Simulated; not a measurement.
# F4C2Cr2, a composed functional +U: a self-consistent calculation at fixed positions

Program: an electronic-structure code (development build), plane waves with its own PAW datasets. The cell is a known structure type with other elements put in, at an estimated volume. It was generated, and needn't be a real material.

## Input

Lengths are in Å, energies in eV and positions fractional. Keys for the starting density, mixing and convergence are left out.

```yaml
crystal:
  lattice:
    - [3.11424407, 0.0, 0.0]
    - [1.55712204, -3.21526897, 0.0]
    - [0.0, 0.0, -9.78424886]
  atoms:
    - { symbol: F, position: [0.3826, 0.2348, 0.6185] }
    - { symbol: F, position: [0.6174, 0.7652, 0.1185] }
    - { symbol: F, position: [0.6174, 0.7652, 0.3815] }
    - { symbol: F, position: [0.3826, 0.2348, 0.8815] }
    - { symbol: C, position: [0.3889, 0.2222, 0.75] }
    - { symbol: C, position: [0.6111, 0.7778, 0.25] }
    - { symbol: Cr, position: [0.0, 0.0, 0.0] }
    - { symbol: Cr, position: [0.0, 0.0, 0.5] }
kpoints:
  mp_grid: { grid: [6, 6, 2], shift: [0.0, 0.5, 0.5] }
magnetization:
  spin_polarized: false
scf:
  occupations: { method: fermi_dirac, width: 0.0162 }
  lower_state_search: "off"
hamiltonian:
  pseudopotentials: { kind: paw }
  xc:
    exchange: { pbe: { weight: 1.0, kappa: 1.195, mu: 0.143 } }
    correlation: pbe
  hubbard:
    projectors: all-electron-ortho-atomic
    sites: [{ species: Cr, l: d, u: 7.73, j: 0.9 }]
basis:
  ecutwfc: 420
```

## Result

- Free energy: -10370.1663 eV per cell, -1296.2708 eV per atom (its zero depends on the PAW datasets)
- Energy extrapolated to zero smearing: -10370.1626 eV per cell
- Valence electrons: 64
- k-points at the start of the run: 12
- Spin: not polarised

Electrons near each atom are the smooth valence density's integral over a sphere (radii in Å: F 0.96, C 1.06, Cr 1.40). The spheres may overlap, only waves up to 11 Å⁻¹ are summed, and the values aren't ionic charges.

| Atom | Electrons |
|---|---|
| F 1 | 6.96 |
| F 2 | 6.96 |
| F 3 | 6.96 |
| F 4 | 6.96 |
| C 5 | 5.09 |
| C 6 | 5.09 |
| Cr 7 | 13.26 |
| Cr 8 | 13.26 |

Eigenvalues of the Hubbard occupation matrices (for one spin):

- Cr 7 3d: 0.04 0.07 0.48 0.99 0.99
- Cr 8 3d: 0.04 0.07 0.48 0.99 0.99

Long-wave Fourier components of the smooth valence density, as its integral over the cell times exp(-iG·r), in electrons:

| h k l | d, Å | Re | Im |
|---|---|---|---|
| 0 0 2 | 4.892 | 19.1 | 0.00 |
| 0 1 0 | 3.215 | 22.6 | 0.00 |
| 0 1 1 | 3.055 | 18.5 | 0.00 |
| 0 1 -1 | 3.055 | -18.5 | 0.00 |
| 1 0 0 | 2.803 | -0.03 | 0.00 |
| 1 1 0 | 2.803 | -0.03 | 0.00 |
| 1 1 1 | 2.695 | -11.2 | 0.00 |
| 1 1 -1 | 2.695 | 11.2 | 0.00 |
| 1 0 1 | 2.695 | 11.2 | 0.00 |
| 1 0 -1 | 2.695 | -11.2 | 0.00 |
| 0 1 2 | 2.687 | 17.0 | 0.00 |
| 0 1 -2 | 2.687 | 17.0 | 0.00 |
| 0 0 4 | 2.446 | 1.74 | 0.00 |
| 1 1 2 | 2.432 | 17.4 | 0.00 |

A later search on this cell and these settings reached a lower state, so the state above isn't the ground state.
